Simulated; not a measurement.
# RuLu, PBE: a self-consistent calculation at fixed positions

Program: an electronic-structure code (development build), plane waves with its own PAW datasets. The cell is a known structure type with other elements put in, then strained and with its atoms displaced. It was generated, and needn't be a real material.

## Input

Lengths are in Å, energies in eV and positions fractional. Keys for the starting density, mixing and convergence are left out.

```yaml
crystal:
  lattice:
    - [3.275793, -0.016854, -0.004667]
    - [-0.016854, 3.242675, -0.00032]
    - [-0.004667, -0.00032, 3.217182]
  atoms:
    - { symbol: Ru, position: [0.997234, 0.007039, 0.987258] }
    - { symbol: Lu, position: [0.513432, 0.499622, 0.510108] }
kpoints:
  mp_grid: { grid: [6, 6, 6], shift: [0.5, 0.0, 0.5] }
magnetization:
  spin_polarized: false
scf:
  occupations: { method: fermi_dirac }
  lower_state_search: "off"
hamiltonian:
  pseudopotentials: { kind: paw }
  xc: pbe
basis:
  ecutwfc: 420
```

## Result

- Free energy: -20611.7158 eV per cell, -10305.8579 eV per atom (its zero depends on the PAW datasets)
- Energy extrapolated to zero smearing: -20611.6852 eV per cell
- Valence electrons: 41
- k-points at the start of the run: 108
- Spin: not polarised

Electrons near each atom are the smooth valence density's integral over a sphere (radii in Å: Ru 1.40, Lu 1.40). The spheres may overlap, only waves up to 11 Å⁻¹ are summed, and the values aren't ionic charges.

| Atom | Electrons |
|---|---|
| Ru 1 | 15.30 |
| Lu 2 | 23.30 |

Long-wave Fourier components of the smooth valence density, as the integral over the cell of the density times exp(-iG·r), in electrons:

| h k l | d, Å | Re | Im |
|---|---|---|---|
| 1 0 0 | 3.276 | -7.58 | 1.72 |
| 0 1 0 | 3.243 | -7.64 | -0.51 |
| 0 0 1 | 3.217 | -7.61 | 1.98 |
| 1 -1 0 | 2.317 | 21.5 | -0.79 |
| 1 0 -1 | 2.299 | 21.4 | -0.75 |
| 1 1 0 | 2.293 | 21.3 | -1.35 |
| 1 0 1 | 2.292 | 21.2 | -1.39 |
| 0 1 -1 | 2.284 | 21.2 | 0.05 |
| 0 1 1 | 2.284 | 21.2 | -0.61 |
| 1 -1 -1 | 1.881 | -6.58 | 0.18 |
| 1 -1 1 | 1.878 | -6.50 | 2.47 |
| 1 1 -1 | 1.869 | -6.58 | -0.33 |
| 1 1 1 | 1.865 | -6.43 | 1.95 |
| 2 0 0 | 1.638 | 13.5 | -1.51 |

This state isn't known to be the ground state.
